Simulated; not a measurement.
# Pb2Se2Si6, a composed functional: a self-consistent calculation at fixed positions

Program: an electronic-structure code (development build), plane waves with its own PAW datasets. The cell is a slab in vacuum. It was generated, and needn't be a real material.

## Input

Lengths are in Å, energies in eV and positions fractional. Keys for the starting density, mixing and convergence are left out.

```yaml
crystal:
  lattice:
    - [6.163517, 0.0, 0.0]
    - [0.040794, -4.992553, 0.0]
    - [0.0, 0.0, 21.79213828]
  atoms:
    - { symbol: Pb, position: [0.244935, 0.303685, 0.59701296] }
    - { symbol: Pb, position: [0.726439, 0.283427, 0.40547828] }
    - { symbol: Se, position: [0.745539, 0.800836, 0.55660277] }
    - { symbol: Se, position: [0.257665, 0.769567, 0.45395247] }
    - { symbol: Si, position: [0.742292, 0.429062, 0.54430263] }
    - { symbol: Si, position: [0.242194, 0.154708, 0.46446524] }
    - { symbol: Si, position: [0.526454, 0.834182, 0.60935211] }
    - { symbol: Si, position: [0.01182, 0.72137, 0.3920582] }
    - { symbol: Si, position: [0.490902, 0.725521, 0.39004892] }
    - { symbol: Si, position: [0.974415, 0.846296, 0.60995108] }
kpoints:
  mp_grid: { grid: [3, 4, 1], shift: [0.5, 0.0, 0.0] }
magnetization:
  spin_polarized: false
scf:
  occupations: { method: gaussian, width: 0.0234 }
  lower_state_search: "off"
hamiltonian:
  pseudopotentials: { kind: paw }
  xc: { exchange: r2scan, correlation: pbesol }
efield:
  axis: 3
  dipole_correction: true
basis:
  ecutwfc: 500
```

## Result

- Free energy: -38664.6311 eV per cell, -3866.4631 eV per atom (its zero depends on the PAW datasets)
- Energy extrapolated to zero smearing: -38664.6287 eV per cell
- Valence electrons: 84
- k-points at the start of the run: 7
- Spin: not polarised

Electrons near each atom are the smooth valence density's integral over a sphere (radii in Å: Pb 1.40, Se 1.40, Si 1.40). The spheres may overlap, only waves up to 11 Å⁻¹ are summed, and the values aren't ionic charges.

| Atom | Electrons |
|---|---|
| Pb 1 | 11.93 |
| Pb 2 | 11.98 |
| Se 3 | 16.63 |
| Se 4 | 16.10 |
| Si 5 | 3.92 |
| Si 6 | 3.70 |
| Si 7 | 4.37 |
| Si 8 | 3.40 |
| Si 9 | 3.55 |
| Si 10 | 4.04 |

Long-wave Fourier components of the smooth valence density, as its integral over the cell times exp(-iG·r), in electrons:

| h k l | d, Å | Re | Im |
|---|---|---|---|
| 0 0 1 | 21.792 | -72.4 | 1.41 |
| 0 0 2 | 10.896 | 43.2 | -2.15 |
| 0 0 3 | 7.264 | -9.55 | 1.90 |
| 1 0 0 | 6.163 | -2.46 | 0.45 |
| 1 0 1 | 5.931 | 3.78 | 1.09 |
| 1 0 -1 | 5.931 | 0.49 | -1.30 |
| 0 0 4 | 5.448 | -16.0 | -0.75 |
| 1 0 2 | 5.365 | -1.48 | -2.71 |
| 1 0 -2 | 5.365 | -1.12 | 1.04 |
| 0 1 0 | 4.993 | 1.15 | 11.7 |
| 0 1 1 | 4.867 | -1.90 | -10.3 |
| 0 1 -1 | 4.867 | -0.97 | -13.4 |
| 1 0 3 | 4.700 | -5.45 | 3.93 |
| 1 0 -3 | 4.700 | 6.02 | 0.33 |

This state isn't known to be the ground state.
